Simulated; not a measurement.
# Cd8, r2SCAN: a self-consistent calculation at fixed positions

Program: an electronic-structure code (development build), plane waves with its own PAW datasets. The cell is disordered. It was generated, and needn't be a real material.

## Input

Lengths are in Å, energies in eV and positions fractional. Keys for the starting density, mixing and convergence are left out.

```yaml
crystal:
  lattice:
    - [6.926015, 0.415857, 0.243032]
    - [0.745837, 5.414133, 0.760625]
    - [0.083633, -0.317817, 6.00695]
  atoms:
    - { symbol: Cd, position: [0.958315, 0.317222, 0.600138] }
    - { symbol: Cd, position: [0.047337, 0.899658, 0.979272] }
    - { symbol: Cd, position: [0.45822, 0.678697, 0.142311] }
    - { symbol: Cd, position: [0.511082, 0.367419, 0.601302] }
    - { symbol: Cd, position: [0.713509, 0.790062, 0.73442] }
    - { symbol: Cd, position: [0.310062, 0.919199, 0.560849] }
    - { symbol: Cd, position: [0.62835, 0.142719, 0.107246] }
    - { symbol: Cd, position: [0.152934, 0.354437, 0.13543] }
kpoints:
  mp_grid: { grid: [3, 4, 3], shift: [0.0, 0.0, 0.0] }
magnetization:
  spin_polarized: false
scf:
  occupations: { method: fermi_dirac }
  lower_state_search: "off"
hamiltonian:
  pseudopotentials: { kind: paw }
  xc: r2scan
basis:
  ecutwfc: 500
```

## Result

- Free energy: -66144.1918 eV per cell, -8268.0240 eV per atom (its zero depends on the PAW datasets)
- Energy extrapolated to zero smearing: -66144.1391 eV per cell
- Valence electrons: 160
- k-points at the start of the run: 19
- Spin: not polarised

Electrons near each atom are the smooth valence density's integral over a sphere (radii in Å: Cd 1.40). The spheres may overlap, only waves up to 11 Å⁻¹ are summed, and the values aren't ionic charges.

| Atom | Electrons |
|---|---|
| Cd 1 | 18.65 |
| Cd 2 | 18.69 |
| Cd 3 | 18.69 |
| Cd 4 | 18.64 |
| Cd 5 | 18.67 |
| Cd 6 | 18.68 |
| Cd 7 | 18.65 |
| Cd 8 | 18.64 |

Long-wave Fourier components of the smooth valence density, as its integral over the cell times exp(-iG·r), in electrons:

| h k l | d, Å | Re | Im |
|---|---|---|---|
| 1 0 0 | 6.802 | -13.8 | -5.07 |
| 0 0 1 | 5.990 | 7.51 | 9.37 |
| 0 1 0 | 5.391 | 7.44 | -4.85 |
| 1 1 0 | 4.695 | 7.07 | -11.0 |
| 1 0 1 | 4.561 | -9.61 | 9.31 |
| 1 0 -1 | 4.432 | 28.0 | -6.82 |
| 0 1 1 | 4.177 | 0.45 | 20.0 |
| 1 -1 0 | 3.873 | 2.92 | 13.4 |
| 1 1 1 | 3.868 | 13.2 | 23.0 |
| 0 1 -1 | 3.856 | 19.8 | 5.52 |
| 1 1 -1 | 3.544 | -3.30 | 31.8 |
| 2 0 0 | 3.401 | 22.4 | -20.2 |
| 1 -1 -1 | 3.315 | -7.82 | 0.16 |
| 1 -1 1 | 3.193 | 29.3 | 25.9 |

This state isn't known to be the ground state.
